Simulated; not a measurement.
# OH3Ba2, a composed functional: a self-consistent calculation at fixed positions

Program: an electronic-structure code (development build), plane waves with its own PAW datasets. The cell is a slab in vacuum. It was generated, and needn't be a real material.

## Input

Lengths are in Å, energies in eV and positions fractional. Keys for the starting density, mixing and convergence are left out.

```yaml
crystal:
  lattice:
    - [4.254542, 0.0, 0.0]
    - [1.961411, 3.635981, 0.0]
    - [0.0, 0.0, 18.138837]
  atoms:
    - { symbol: O, position: [0.937265, 0.060518, 0.061826] }
    - { symbol: H, position: [0.416686, 0.204837, 0.319533] }
    - { symbol: H, position: [0.719278, 0.641109, 0.200016] }
    - { symbol: H, position: [0.060201, 0.96044, 0.253795] }
    - { symbol: Ba, position: [0.355829, 0.300445, 0.173412] }
    - { symbol: Ba, position: [0.767739, 0.618794, 0.339825] }
kpoints:
  mp_grid: { grid: [5, 5, 1], shift: [0.5, 0.0, 0.0] }
magnetization:
  spin_polarized: false
scf:
  occupations: { method: fermi_dirac, width: 0.1145 }
  lower_state_search: "off"
hamiltonian:
  pseudopotentials: { kind: paw }
  xc: { exchange: rpw86, correlation: pbe }
total_charge: -2
basis:
  ecutwfc: 420
```

## Result

- Free energy: -12629.6785 eV per cell, -2104.9464 eV per atom (its zero depends on the PAW datasets)
- Energy extrapolated to zero smearing: -12629.5587 eV per cell
- Valence electrons: 31
- k-points at the start of the run: 13
- Spin: not polarised

Electrons near each atom are the smooth valence density's integral over a sphere (radii in Å: O 0.95, H 0.66, Ba 1.40). The spheres may overlap, only waves up to 11 Å⁻¹ are summed, and the values aren't ionic charges.

| Atom | Electrons |
|---|---|
| O 1 | 5.37 |
| H 2 | 0.71 |
| H 3 | 0.70 |
| H 4 | 0.65 |
| Ba 5 | 7.41 |
| Ba 6 | 7.46 |

Long-wave Fourier components of the smooth valence density, as its integral over the cell times exp(-iG·r), in electrons:

| h k l | d, Å | Re | Im |
|---|---|---|---|
| 0 0 1 | 18.139 | 4.78 | -21.9 |
| 0 0 2 | 9.069 | -6.69 | -3.38 |
| 0 0 3 | 6.046 | 2.66 | -3.51 |
| 0 0 4 | 4.535 | -4.23 | -4.68 |
| 1 0 0 | 3.744 | 2.20 | 3.09 |
| 1 0 1 | 3.667 | 4.56 | -1.42 |
| 1 0 -1 | 3.667 | 1.51 | -2.22 |
| 0 1 0 | 3.636 | 0.44 | -3.13 |
| 0 0 5 | 3.628 | -0.09 | 2.70 |
| 1 1 0 | 3.599 | -1.27 | 0.70 |
| 0 1 1 | 3.565 | 3.29 | -2.98 |
| 0 1 -1 | 3.565 | 6.99 | -6.47 |
| 1 1 1 | 3.530 | 6.01 | 6.23 |
| 1 1 -1 | 3.530 | 4.72 | -0.59 |

This state isn't known to be the ground state.
